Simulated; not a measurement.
# Be2Si, a composed functional: a self-consistent calculation at fixed positions

Program: an electronic-structure code (development build), plane waves with its own PAW datasets. The cell is a known structure type with other elements put in, at an estimated volume. It was generated, and needn't be a real material.

## Input

Lengths are in Å, energies in eV and positions fractional. Keys for the starting density, mixing and convergence are left out.

```yaml
crystal:
  lattice:
    - [0.0, 2.653752, 2.653752]
    - [2.653752, 0.0, 2.653752]
    - [2.653752, 2.653752, 0.0]
  atoms:
    - { symbol: Be, position: [0.25, 0.25, 0.25] }
    - { symbol: Be, position: [0.75, 0.75, 0.75] }
    - { symbol: Si, position: [0.0, 0.0, 0.0] }
kpoints:
  mp_grid: { grid: [6, 6, 6], shift: [0.0, 0.0, 0.0] }
magnetization:
  spin_polarized: false
scf:
  occupations: { method: gaussian, width: 0.1192 }
  lower_state_search: "off"
hamiltonian:
  pseudopotentials: { kind: paw }
  xc: { exchange: { rpw86: 0.48, b88: 0.52 }, correlation: pbe }
basis:
  ecutwfc: 420
```

## Result

- Free energy: -830.0245 eV per cell, -276.6748 eV per atom (its zero depends on the PAW datasets)
- Energy extrapolated to zero smearing: -830.0235 eV per cell
- Valence electrons: 8
- k-points at the start of the run: 16
- Spin: not polarised

Electrons near each atom are the smooth valence density's integral over a sphere (radii in Å: Be 1.31, Si 1.40). The spheres may overlap, only waves up to 11 Å⁻¹ are summed, and the values aren't ionic charges.

| Atom | Electrons |
|---|---|
| Be 1 | 2.00 |
| Be 2 | 2.00 |
| Si 3 | 3.75 |

Long-wave Fourier components of the smooth valence density, as its integral over the cell times exp(-iG·r), in electrons:

| h k l | d, Å | Re | Im |
|---|---|---|---|
| 0 0 1 | 3.064 | 1.21 | 0.00 |
| 0 1 0 | 3.064 | 1.21 | 0.00 |
| 1 0 0 | 3.064 | 1.21 | 0.00 |
| 1 1 1 | 3.064 | 1.21 | 0.00 |
| 0 1 -1 | 1.877 | -0.10 | 0.00 |
| 1 0 -1 | 1.877 | -0.10 | 0.00 |
| 1 1 2 | 1.877 | -0.10 | 0.00 |
| 1 2 1 | 1.877 | -0.10 | 0.00 |
| 1 -1 0 | 1.877 | -0.10 | 0.00 |
| 2 1 1 | 1.877 | -0.10 | 0.00 |
| 0 1 2 | 1.600 | -0.24 | 0.00 |
| 0 2 1 | 1.600 | -0.24 | 0.00 |
| 1 0 2 | 1.600 | -0.24 | 0.00 |
| 1 1 -1 | 1.600 | -0.24 | 0.00 |

This state isn't known to be the ground state.
